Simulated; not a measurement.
# Sm4Se4, PBE: a self-consistent calculation at fixed positions

Program: an electronic-structure code (development build), plane waves with its own PAW datasets. The cell is a known structure type with other elements put in, at an estimated volume. It was generated, and needn't be a real material.

## Input

Lengths are in Å, energies in eV and positions fractional. Keys for the starting density, mixing and convergence are left out.

```yaml
crystal:
  lattice:
    - [1.837885, 1.061105, 9.818209]
    - [0.0, -2.122211, 9.818209]
    - [5.513653, -3.183316, 0.0]
  atoms:
    - { symbol: Sm, position: [0.3138, 0.3138, 0.8954], spin: 5.0 }
    - { symbol: Sm, position: [0.8138, 0.8138, 0.3954], spin: 5.0 }
    - { symbol: Sm, position: [0.1862, 0.1862, 0.6046], spin: 5.0 }
    - { symbol: Sm, position: [0.6862, 0.6862, 0.1046], spin: 5.0 }
    - { symbol: Se, position: [0.08755, 0.08755, 0.30415] }
    - { symbol: Se, position: [0.58755, 0.58755, 0.80415] }
    - { symbol: Se, position: [0.41245, 0.41245, 0.19585] }
    - { symbol: Se, position: [0.91245, 0.91245, 0.69585] }
kpoints:
  mp_grid: { grid: [5, 5, 3], shift: [0.5, 0.5, 0.5] }
magnetization:
  spin_polarized: true
scf:
  occupations: { method: gaussian, width: 0.0437 }
hamiltonian:
  pseudopotentials: { kind: paw }
  xc: pbe
basis:
  ecutwfc: 420
```

## Result

- Free energy: -54859.1877 eV per cell, -6857.3985 eV per atom (its zero depends on the PAW datasets)
- Energy extrapolated to zero smearing: -54859.1743 eV per cell
- Valence electrons: 128
- k-points at the start of the run: 24
- Spin: collinear
- Total spin moment of the cell: about 24.0 μB

Electrons near each atom are the smooth valence density's integral over a sphere (radii in Å: Sm 1.40, Se 1.40). The spheres may overlap, only waves up to 11 Å⁻¹ are summed, and the values aren't ionic charges. The spin moments are the program's own, from other spheres that don't overlap.

| Atom | Electrons | Spin moment, μB |
|---|---|---|
| Sm 1 | 13.90 | 5.69 |
| Sm 2 | 13.90 | 5.69 |
| Sm 3 | 13.90 | 5.69 |
| Sm 4 | 13.90 | 5.69 |
| Se 5 | 14.93 | -0.28 |
| Se 6 | 14.93 | -0.28 |
| Se 7 | 14.93 | -0.28 |
| Se 8 | 14.93 | -0.28 |

Long-wave Fourier components of the smooth valence density, as the integral over the cell of the density times exp(-iG·r), in electrons:

| h k l | d, Å | Re | Im |
|---|---|---|---|
| 1 1 0 | 9.818 | -13.4 | 0.00 |
| 2 2 0 | 4.909 | -34.0 | 0.00 |
| 3 3 0 | 3.273 | -17.4 | 0.00 |
| 0 1 1 | 3.165 | -25.8 | 0.00 |
| 1 0 1 | 3.165 | -25.8 | 0.00 |
| 0 0 2 | 3.165 | -25.8 | 0.00 |
| 0 1 -1 | 3.111 | -22.0 | 0.00 |
| 1 0 -1 | 3.111 | -22.0 | 0.00 |
| 1 1 2 | 3.111 | -22.0 | 0.00 |
| 1 2 1 | 2.922 | -21.3 | 0.00 |
| 2 1 1 | 2.922 | -21.3 | 0.00 |
| 1 1 -2 | 2.922 | -21.3 | 0.00 |
| 1 2 -1 | 2.801 | 71.6 | 0.00 |
| 2 1 -1 | 2.801 | 71.6 | 0.00 |

This state isn't known to be the ground state. An open f shell has many self-consistent states, and a run often ends in a higher one.
